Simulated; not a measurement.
# As6NiSn, PBE: a self-consistent calculation at fixed positions

Program: an electronic-structure code (development build), plane waves with its own PAW datasets. The cell is a known structure type with other elements put in, then strained and with its atoms displaced. It was generated, and needn't be a real material.

## Input

Lengths are in Å, energies in eV and positions fractional. Keys for the starting density, mixing and convergence are left out.

```yaml
crystal:
  lattice:
    - [6.069726, -0.004692, 0.001707]
    - [-3.038926, 5.301909, -0.01604]
    - [0.00423, -3.548667, 5.417893]
  atoms:
    - { symbol: As, position: [0.43455, 0.237629, 0.25286] }
    - { symbol: As, position: [0.988207, 0.408624, 0.236393] }
    - { symbol: As, position: [0.806863, 0.834636, 0.243243] }
    - { symbol: As, position: [0.58534, 0.783064, 0.772752] }
    - { symbol: As, position: [0.96372, 0.571259, 0.741248] }
    - { symbol: As, position: [0.226025, 0.192644, 0.779058] }
    - { symbol: Ni, position: [0.512432, 0.002153, 0.520961] }
    - { symbol: Sn, position: [0.004518, 0.995861, 0.001584] }
kpoints:
  mp_grid: { grid: [4, 4, 4], shift: [0.5, 0.0, 0.0] }
magnetization:
  spin_polarized: false
scf:
  occupations: { method: fermi_dirac, width: 0.0775 }
  lower_state_search: "off"
hamiltonian:
  pseudopotentials: { kind: paw }
  xc: pbe
basis:
  ecutwfc: 420
```

## Result

- Free energy: -40989.6040 eV per cell, -5123.7005 eV per atom (its zero depends on the PAW datasets)
- Energy extrapolated to zero smearing: -40989.5531 eV per cell
- Valence electrons: 122
- k-points at the start of the run: 32
- Spin: not polarised

Electrons near each atom are the smooth valence density's integral over a sphere (radii in Å: As 1.40, Ni 1.38, Sn 1.40). The spheres may overlap, only waves up to 11 Å⁻¹ are summed, and the values aren't ionic charges.

| Atom | Electrons |
|---|---|
| As 1 | 13.89 |
| As 2 | 13.96 |
| As 3 | 13.99 |
| As 4 | 13.98 |
| As 5 | 14.08 |
| As 6 | 13.93 |
| Ni 7 | 17.14 |
| Sn 8 | 13.59 |

Long-wave Fourier components of the smooth valence density, as its integral over the cell times exp(-iG·r), in electrons:

| h k l | d, Å | Re | Im |
|---|---|---|---|
| 0 0 1 | 5.408 | 0.19 | 1.74 |
| 0 1 -1 | 5.046 | 11.0 | -0.84 |
| 1 -1 0 | 5.008 | 7.13 | -1.84 |
| 1 0 0 | 5.003 | 3.86 | 5.50 |
| 1 -1 1 | 4.426 | 23.7 | -0.55 |
| 0 1 0 | 4.425 | 18.9 | -2.40 |
| 1 0 -1 | 4.420 | 15.3 | 1.74 |
| 0 1 -2 | 3.230 | 27.3 | 1.70 |
| 1 -1 -1 | 3.209 | 29.1 | 1.96 |
| 1 0 1 | 3.209 | 30.8 | -5.57 |
| 1 -2 1 | 3.055 | -5.81 | -4.95 |
| 1 1 -1 | 3.051 | -1.66 | 4.34 |
| 2 -1 0 | 3.035 | -6.93 | -5.65 |
| 1 -1 2 | 2.767 | -14.4 | 11.3 |

This state isn't known to be the ground state.
